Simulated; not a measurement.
# B2Ru3La, r2SCAN0: a self-consistent calculation at fixed positions

Program: an electronic-structure code (development build), plane waves with its own PAW datasets. The cell is strained, with displaced atoms. It was generated, and needn't be a real material.

## Input

Lengths are in Å, energies in eV and positions fractional. Keys for the starting density, mixing and convergence are left out.

```yaml
crystal:
  lattice:
    - [2.817643, 4.902915, 0.04545]
    - [-2.727703, 4.850988, -0.15228]
    - [0.106044, -0.033079, 3.128508]
  atoms:
    - { symbol: B, position: [0.332364, 0.315978, 0.987035] }
    - { symbol: B, position: [0.673873, 0.666584, 0.053341] }
    - { symbol: Ru, position: [0.523966, 0.516426, 0.546375] }
    - { symbol: Ru, position: [0.459698, 0.997058, 0.518671] }
    - { symbol: Ru, position: [0.982223, 0.501536, 0.452907] }
    - { symbol: La, position: [0.995293, 0.031332, 0.005359] }
kpoints:
  mp_grid: { grid: [2, 2, 4], shift: [0, 0, 0] }
magnetization:
  spin_polarized: false
scf:
  occupations: { method: fermi_dirac }
hamiltonian:
  pseudopotentials: { kind: paw }
  xc: r2scan0
basis:
  ecutwfc: 500
```

## Result

The hybrid ran on the mesh above. Its free energy and density were then corrected to a 4×4×6 mesh, by adding the change that an r2SCAN run showed between the two meshes.

- Free energy: -24246.5796 eV per cell, -4041.0966 eV per atom (its zero depends on the PAW datasets)
- Valence electrons: 65
- k-points at the start of the run: 12
- Spin: not polarised

Electrons near each atom are the smooth valence density's integral over a sphere (radii in Å: B 1.15, Ru 1.40, La 1.40). The spheres may overlap, only waves up to 11 Å⁻¹ are summed, and the values aren't ionic charges.

| Atom | Electrons |
|---|---|
| B 1 | 2.86 |
| B 2 | 3.28 |
| Ru 3 | 15.53 |
| Ru 4 | 15.62 |
| Ru 5 | 15.58 |
| La 6 | 8.33 |

Long-wave Fourier components of the smooth valence density, as the integral over the cell of the density times exp(-iG·r), in electrons:

| h k l | d, Å | Re | Im |
|---|---|---|---|
| 1 1 0 | 4.875 | -8.43 | -9.50 |
| 1 0 0 | 4.855 | -7.56 | 0.43 |
| 0 1 0 | 4.773 | -8.01 | 0.20 |
| 0 0 1 | 3.122 | -22.0 | 0.58 |
| 2 1 0 | 2.827 | -3.70 | 5.79 |
| 1 2 0 | 2.779 | -2.78 | 0.46 |
| 1 -1 0 | 2.767 | -3.18 | -3.06 |
| 0 1 -1 | 2.703 | 10.0 | -2.99 |
| 1 0 1 | 2.688 | 11.1 | -5.94 |
| 1 1 -1 | 2.656 | 10.0 | 0.72 |
| 1 1 1 | 2.603 | 10.2 | 8.50 |
| 1 0 -1 | 2.568 | 9.29 | 5.76 |
| 0 1 1 | 2.532 | 9.41 | -0.54 |
| 2 2 0 | 2.438 | 22.6 | 0.79 |

This state isn't known to be the ground state.
